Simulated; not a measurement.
# GaO2, PBE: a self-consistent calculation at fixed positions

Program: an electronic-structure code (development build), plane waves with its own PAW datasets. The system is an isolated atom, molecule or cluster in a periodic box.

## Input

Lengths are in Å, energies in eV and positions fractional. Keys for the starting density, mixing and convergence are left out.

```yaml
crystal:
  lattice:
    - [10.554062, 0.0, 0.0]
    - [0.0, 10.341112, 0.0]
    - [0.0, 0.0, 12.254968]
  atoms:
    - { symbol: Ga, position: [0.447948312, 0.490344598, 0.502784863] }
    - { symbol: O, position: [0.552051688, 0.457172721, 0.614223863] }
    - { symbol: O, position: [0.537237565, 0.542827279, 0.385776137] }
kpoints:
  mp_grid: { grid: [1, 1, 1], shift: [0.0, 0.0, 0.0] }
magnetization:
  spin_polarized: false
scf:
  occupations: { method: fermi_dirac, width: 0.0187 }
  lower_state_search: "off"
hamiltonian:
  pseudopotentials: { kind: paw }
  xc: pbe
basis:
  ecutwfc: 420
```

## Result

- Free energy: -4911.1013 eV per cell, -1637.0338 eV per atom (its zero depends on the PAW datasets)
- Energy extrapolated to zero smearing: -4911.0824 eV per cell
- Valence electrons: 25
- k-points at the start of the run: 1
- Spin: not polarised

Electrons near each atom are the smooth valence density's integral over a sphere (radii in Å: Ga 1.40, O 0.95). The spheres may overlap, only waves up to 11 Å⁻¹ are summed, and the values aren't ionic charges.

| Atom | Electrons |
|---|---|
| Ga 1 | 12.51 |
| O 2 | 5.39 |
| O 3 | 5.38 |

Long-wave Fourier components of the smooth valence density, as its integral over the cell times exp(-iG·r), in electrons:

| h k l | d, Å | Re | Im |
|---|---|---|---|
| 0 0 1 | 12.255 | -21.3 | 0.21 |
| 1 0 0 | 10.554 | -23.1 | -0.36 |
| 0 1 0 | 10.341 | -23.7 | -0.72 |
| 1 0 1 | 7.997 | 19.4 | 1.07 |
| 1 0 -1 | 7.997 | 20.0 | 1.26 |
| 0 1 1 | 7.903 | 22.4 | 0.50 |
| 0 1 -1 | 7.903 | 18.2 | 0.90 |
| 1 1 0 | 7.386 | 21.9 | 1.11 |
| 1 -1 0 | 7.386 | 22.0 | -0.13 |
| 1 1 1 | 6.326 | -20.4 | -1.21 |
| 1 1 -1 | 6.326 | -17.0 | -2.48 |
| 1 -1 1 | 6.326 | -16.6 | -1.07 |
| 1 -1 -1 | 6.326 | -21.1 | -0.18 |
| 0 0 2 | 6.128 | 12.7 | -0.39 |

This state isn't known to be the ground state.
